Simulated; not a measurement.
# CaIn, a composed functional: a self-consistent calculation at fixed positions

Program: an electronic-structure code (development build), plane waves with its own PAW datasets. The cell is a known structure type with other elements put in, at an estimated volume. It was generated, and needn't be a real material.

## Input

Lengths are in Å, energies in eV and positions fractional. Keys for the starting density, mixing and convergence are left out.

```yaml
crystal:
  lattice:
    - [3.807802, 0.0, 0.0]
    - [0.0, 3.807802, 0.0]
    - [0.0, 0.0, 3.807802]
  atoms:
    - { symbol: Ca, position: [0.0, 0.0, 0.0] }
    - { symbol: In, position: [0.5, 0.5, 0.5] }
kpoints:
  mp_grid: { grid: [5, 5, 5], shift: [0.5, 0.5, 0.5] }
magnetization:
  spin_polarized: false
scf:
  occupations: { method: gaussian, width: 0.0125 }
  lower_state_search: "off"
hamiltonian:
  pseudopotentials: { kind: paw }
  xc: { exchange: { slater: 0.85, b88: 0.15 }, correlation: lda }
basis:
  ecutwfc: 420
```

## Result

- Free energy: -7273.7917 eV per cell, -3636.8958 eV per atom (its zero depends on the PAW datasets)
- Energy extrapolated to zero smearing: -7273.7910 eV per cell
- Valence electrons: 23
- k-points at the start of the run: 10
- Spin: not polarised

Electrons near each atom are the smooth valence density's integral over a sphere (radii in Å: Ca 1.40, In 1.40). The spheres may overlap, only waves up to 11 Å⁻¹ are summed, and the values aren't ionic charges.

| Atom | Electrons |
|---|---|
| Ca 1 | 8.47 |
| In 2 | 11.50 |

Long-wave Fourier components of the smooth valence density, as its integral over the cell times exp(-iG·r), in electrons:

| h k l | d, Å | Re | Im |
|---|---|---|---|
| 0 0 1 | 3.808 | -2.45 | 0.00 |
| 0 1 0 | 3.808 | -2.45 | 0.00 |
| 1 0 0 | 3.808 | -2.45 | 0.00 |
| 0 1 1 | 2.692 | 11.9 | 0.00 |
| 0 1 -1 | 2.692 | 11.9 | 0.00 |
| 1 0 1 | 2.692 | 11.9 | 0.00 |
| 1 0 -1 | 2.692 | 11.9 | 0.00 |
| 1 1 0 | 2.692 | 11.9 | 0.00 |
| 1 -1 0 | 2.692 | 11.9 | 0.00 |
| 1 1 1 | 2.198 | -1.18 | 0.00 |
| 1 1 -1 | 2.198 | -1.18 | 0.00 |
| 1 -1 1 | 2.198 | -1.18 | 0.00 |
| 1 -1 -1 | 2.198 | -1.18 | 0.00 |
| 0 0 2 | 1.904 | 7.70 | 0.00 |

This state isn't known to be the ground state.
